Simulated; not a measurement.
# Li2Os8P6, PBEsol: a self-consistent calculation at fixed positions

Program: an electronic-structure code (development build), plane waves with its own PAW datasets. The cell is a known structure type with other elements put in, at an estimated volume. It was generated, and needn't be a real material.

## Input

Lengths are in Å, energies in eV and positions fractional. Keys for the starting density, mixing and convergence are left out.

```yaml
crystal:
  lattice:
    - [1.97920446, 3.42807639, 0.0]
    - [-1.97920446, 3.42807639, 0.0]
    - [0.0, -4.57076852, 20.79807677]
  atoms:
    - { symbol: Li, position: [0.5, 0.5, 0.25] }
    - { symbol: Li, position: [0.5, 0.5, 0.75] }
    - { symbol: Os, position: [0.09206, 0.09206, 0.13809] }
    - { symbol: Os, position: [0.09206, 0.09206, 0.63809] }
    - { symbol: Os, position: [0.90794, 0.90794, 0.36191] }
    - { symbol: Os, position: [0.90794, 0.90794, 0.86191] }
    - { symbol: Os, position: [0.3006, 0.3006, 0.4509] }
    - { symbol: Os, position: [0.3006, 0.3006, 0.9509] }
    - { symbol: Os, position: [0.6994, 0.6994, 0.0491] }
    - { symbol: Os, position: [0.6994, 0.6994, 0.5491] }
    - { symbol: P, position: [0.22599, 0.22599, 0.338985] }
    - { symbol: P, position: [0.22599, 0.22599, 0.838985] }
    - { symbol: P, position: [0.77401, 0.77401, 0.161015] }
    - { symbol: P, position: [0.77401, 0.77401, 0.661015] }
    - { symbol: P, position: [0.0, 0.0, 0.0] }
    - { symbol: P, position: [0.0, 0.0, 0.5] }
kpoints:
  mp_grid: { grid: [5, 5, 1], shift: [0.5, 0.5, 0.5] }
magnetization:
  spin_polarized: false
scf:
  occupations: { method: fermi_dirac, width: 0.1158 }
hamiltonian:
  pseudopotentials: { kind: paw }
  xc: pbesol
basis:
  ecutwfc: 420
```

## Result

- Free energy: -94852.9925 eV per cell, -5928.3120 eV per atom (its zero depends on the PAW datasets)
- Energy extrapolated to zero smearing: -94852.7285 eV per cell
- Valence electrons: 164
- k-points at the start of the run: 9
- Spin: not polarised

Electrons near each atom are the smooth valence density's integral over a sphere (radii in Å: Li 1.40, Os 1.40, P 1.39). The spheres may overlap, only waves up to 11 Å⁻¹ are summed, and the values aren't ionic charges.

| Atom | Electrons |
|---|---|
| Li 1 | 2.47 |
| Li 2 | 2.47 |
| Os 3 | 14.91 |
| Os 4 | 14.91 |
| Os 5 | 14.91 |
| Os 6 | 14.91 |
| Os 7 | 14.86 |
| Os 8 | 14.86 |
| Os 9 | 14.86 |
| Os 10 | 14.86 |
| P 11 | 5.21 |
| P 12 | 5.21 |
| P 13 | 5.21 |
| P 14 | 5.21 |
| P 15 | 4.98 |
| P 16 | 4.98 |

Long-wave Fourier components of the smooth valence density, as its integral over the cell times exp(-iG·r), in electrons:

| h k l | d, Å | Re | Im |
|---|---|---|---|
| 0 0 2 | 10.399 | 35.1 | 0.00 |
| 0 0 4 | 5.199 | -29.1 | 0.00 |
| 0 0 6 | 3.466 | 17.5 | 0.00 |
| 1 1 -2 | 3.408 | 23.3 | 0.00 |
| 0 1 0 | 3.408 | 23.3 | 0.00 |
| 1 0 0 | 3.408 | 23.3 | 0.00 |
| 1 1 0 | 3.348 | -16.3 | 0.00 |
| 0 1 -2 | 3.348 | -16.3 | 0.00 |
| 1 0 -2 | 3.348 | -16.3 | 0.00 |
| 0 1 2 | 3.138 | -0.83 | 0.00 |
| 1 1 -4 | 3.138 | -0.84 | 0.00 |
| 1 0 2 | 3.138 | -0.83 | 0.00 |
| 0 1 -4 | 3.005 | -66.9 | 0.00 |
| 1 0 -4 | 3.005 | -66.9 | 0.00 |

This state isn't known to be the ground state.
